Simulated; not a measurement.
# Cr2Cl4Ca4O4, PBE +U: a self-consistent calculation at fixed positions

Program: an electronic-structure code (development build), plane waves with its own PAW datasets. The cell is a known structure type with other elements put in, at an estimated volume. It was generated, and needn't be a real material.

## Input

Lengths are in Å, energies in eV and positions fractional. Keys for the starting density, mixing and convergence are left out.

```yaml
crystal:
  lattice:
    - [3.87616862, 3.87616862, 0.0]
    - [-3.87616862, 3.87616862, 0.0]
    - [1.93808481, 1.93808481, -7.53192379]
  symmetry: { detect: false, time_reversal: true }
  atoms:
    - { symbol: Cr, position: [0.0, 0.5, 0.0], spin: 3.0 }
    - { symbol: Cr, position: [0.5, 0.0, 0.0], spin: 3.0 }
    - { symbol: Cl, position: [0.31738, 0.0, 0.36524] }
    - { symbol: Cl, position: [0.81738, 0.5, 0.36524] }
    - { symbol: Cl, position: [0.18262, 0.5, 0.63476] }
    - { symbol: Cl, position: [0.68262, 0.0, 0.63476] }
    - { symbol: Ca, position: [0.10434, 0.0, 0.79132] }
    - { symbol: Ca, position: [0.60434, 0.5, 0.79132] }
    - { symbol: Ca, position: [0.39566, 0.5, 0.20868] }
    - { symbol: Ca, position: [0.89566, 0.0, 0.20868] }
    - { symbol: O, position: [0.25, 0.25, 0.0] }
    - { symbol: O, position: [0.75, 0.75, 0.0] }
    - { symbol: O, position: [0.25, 0.75, 0.0] }
    - { symbol: O, position: [0.75, 0.25, 0.0] }
kpoints:
  mp_grid: { grid: [4, 4, 3], shift: [0.0, 0.5, 0.5] }
magnetization:
  spin_polarized: true
scf:
  occupations: { method: fermi_dirac }
  lower_state_search: standard
hamiltonian:
  pseudopotentials: { kind: paw }
  xc: pbe
  hubbard: { projectors: atomic, sites: [{ species: Cr, l: d, u_eff: 1.58 }] }
basis:
  ecutwfc: 420
```

## Result

- Free energy: -20629.9979 eV per cell, -1473.5713 eV per atom (its zero depends on the PAW datasets)
- Energy extrapolated to zero smearing: -20629.9979 eV per cell
- Valence electrons: 120
- k-points at the start of the run: 24
- Spin: collinear
- Total spin moment of the cell: about 0.0 μB

Electrons near each atom are the smooth valence density's integral over a sphere (radii in Å: Cr 1.40, Cl 1.28, Ca 1.40, O 0.95). The spheres may overlap, only waves up to 11 Å⁻¹ are summed, and the values aren't ionic charges. The spin moments are the program's own, from other spheres that don't overlap.

| Atom | Electrons | Spin moment, μB |
|---|---|---|
| Cr 1 | 14.13 | 2.75 |
| Cr 2 | 14.13 | -2.75 |
| Cl 3 | 6.26 | -0.04 |
| Cl 4 | 6.26 | 0.04 |
| Cl 5 | 6.26 | 0.04 |
| Cl 6 | 6.26 | -0.04 |
| Ca 7 | 8.47 | 0.00 |
| Ca 8 | 8.47 | 0.00 |
| Ca 9 | 8.47 | 0.00 |
| Ca 10 | 8.47 | 0.00 |
| O 11 | 5.76 | 0.00 |
| O 12 | 5.76 | 0.00 |
| O 13 | 5.76 | 0.00 |
| O 14 | 5.76 | 0.00 |

Long-wave Fourier components of the smooth valence density, as its integral over the cell times exp(-iG·r), in electrons:

| h k l | d, Å | Re | Im |
|---|---|---|---|
| 0 0 1 | 7.532 | 41.5 | 0.00 |
| 0 0 2 | 3.766 | 16.6 | 0.00 |
| 1 1 1 | 3.754 | -7.83 | 0.00 |
| 1 -1 1 | 3.754 | -7.83 | 0.00 |
| 1 1 0 | 3.754 | -7.83 | 0.00 |
| 1 -1 0 | 3.754 | -7.83 | 0.00 |
| 1 1 2 | 3.068 | -13.8 | 0.00 |
| 1 -1 2 | 3.068 | -13.8 | 0.00 |
| 1 1 -1 | 3.068 | -13.8 | 0.00 |
| 1 -1 -1 | 3.068 | -13.8 | 0.00 |
| 0 2 0 | 2.741 | 33.7 | 0.00 |
| 2 0 1 | 2.741 | 33.7 | 0.00 |
| 2 0 2 | 2.576 | -1.43 | 0.00 |
| 0 2 1 | 2.576 | -1.43 | 0.00 |

This state isn't known to be the ground state.
